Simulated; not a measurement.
# Ba2F2Zn2Si2, r2SCAN: a self-consistent calculation at fixed positions

Program: an electronic-structure code (development build), plane waves with its own PAW datasets. The cell is a known structure type with other elements put in, at an estimated volume, with no exact symmetry. It was generated, and needn't be a real material.

## Input

Lengths are in Å, energies in eV and positions fractional. Keys for the starting density, mixing and convergence are left out.

```yaml
crystal:
  lattice:
    - [4.01639637, 0.01618968, -0.05063375]
    - [0.01618968, 4.0139897, -0.00494095]
    - [-0.11156114, -0.01088584, 9.09561094]
  atoms:
    - { symbol: Ba, position: [0.746986, 0.72009, 0.348428] }
    - { symbol: Ba, position: [0.291585, 0.252333, 0.634594] }
    - { symbol: F, position: [0.175802, 0.746146, 0.527032] }
    - { symbol: F, position: [0.752031, 0.257447, 0.507397] }
    - { symbol: Zn, position: [0.283338, 0.710171, 0.991739] }
    - { symbol: Zn, position: [0.706544, 0.244057, 0.020269] }
    - { symbol: Si, position: [0.259449, 0.264852, 0.181433] }
    - { symbol: Si, position: [0.722565, 0.724149, 0.835731] }
kpoints:
  mp_grid: { grid: [5, 5, 2], shift: [0.0, 0.0, 0.5] }
magnetization:
  spin_polarized: false
scf:
  occupations: { method: methfessel_paxton, width: 0.096 }
  lower_state_search: "off"
hamiltonian:
  pseudopotentials: { kind: paw }
  xc: r2scan
basis:
  ecutwfc: 500
```

## Result

- Free energy: -21482.4004 eV per cell, -2685.3000 eV per atom (its zero depends on the PAW datasets)
- Energy extrapolated to zero smearing: -21482.4003 eV per cell
- Valence electrons: 66
- k-points at the start of the run: 25
- Spin: not polarised

Electrons near each atom are the smooth valence density's integral over a sphere (radii in Å: Ba 1.40, F 0.96, Zn 1.40, Si 1.40). The spheres may overlap, only waves up to 11 Å⁻¹ are summed, and the values aren't ionic charges.

| Atom | Electrons |
|---|---|
| Ba 1 | 7.54 |
| Ba 2 | 7.66 |
| F 3 | 6.85 |
| F 4 | 6.85 |
| Zn 5 | 11.48 |
| Zn 6 | 11.46 |
| Si 7 | 3.36 |
| Si 8 | 3.32 |

Long-wave Fourier components of the smooth valence density, as its integral over the cell times exp(-iG·r), in electrons:

| h k l | d, Å | Re | Im |
|---|---|---|---|
| 0 0 1 | 9.094 | 1.72 | -0.12 |
| 0 0 2 | 4.547 | 26.6 | -4.24 |
| 1 0 0 | 4.015 | -3.71 | 0.59 |
| 0 1 0 | 4.014 | -4.06 | -0.47 |
| 1 0 -1 | 3.707 | -13.1 | -0.08 |
| 0 1 -1 | 3.675 | -3.06 | 0.11 |
| 0 1 1 | 3.669 | 0.64 | 0.86 |
| 1 0 1 | 3.640 | -0.11 | -0.75 |
| 1 0 -2 | 3.047 | 5.48 | -0.31 |
| 0 0 3 | 3.031 | 10.0 | 3.01 |
| 0 1 -2 | 3.013 | 8.28 | 0.04 |
| 0 1 2 | 3.006 | -11.8 | -1.66 |
| 1 0 2 | 2.973 | -7.62 | 0.25 |
| 1 1 0 | 2.850 | 18.2 | 5.12 |

This state isn't known to be the ground state.
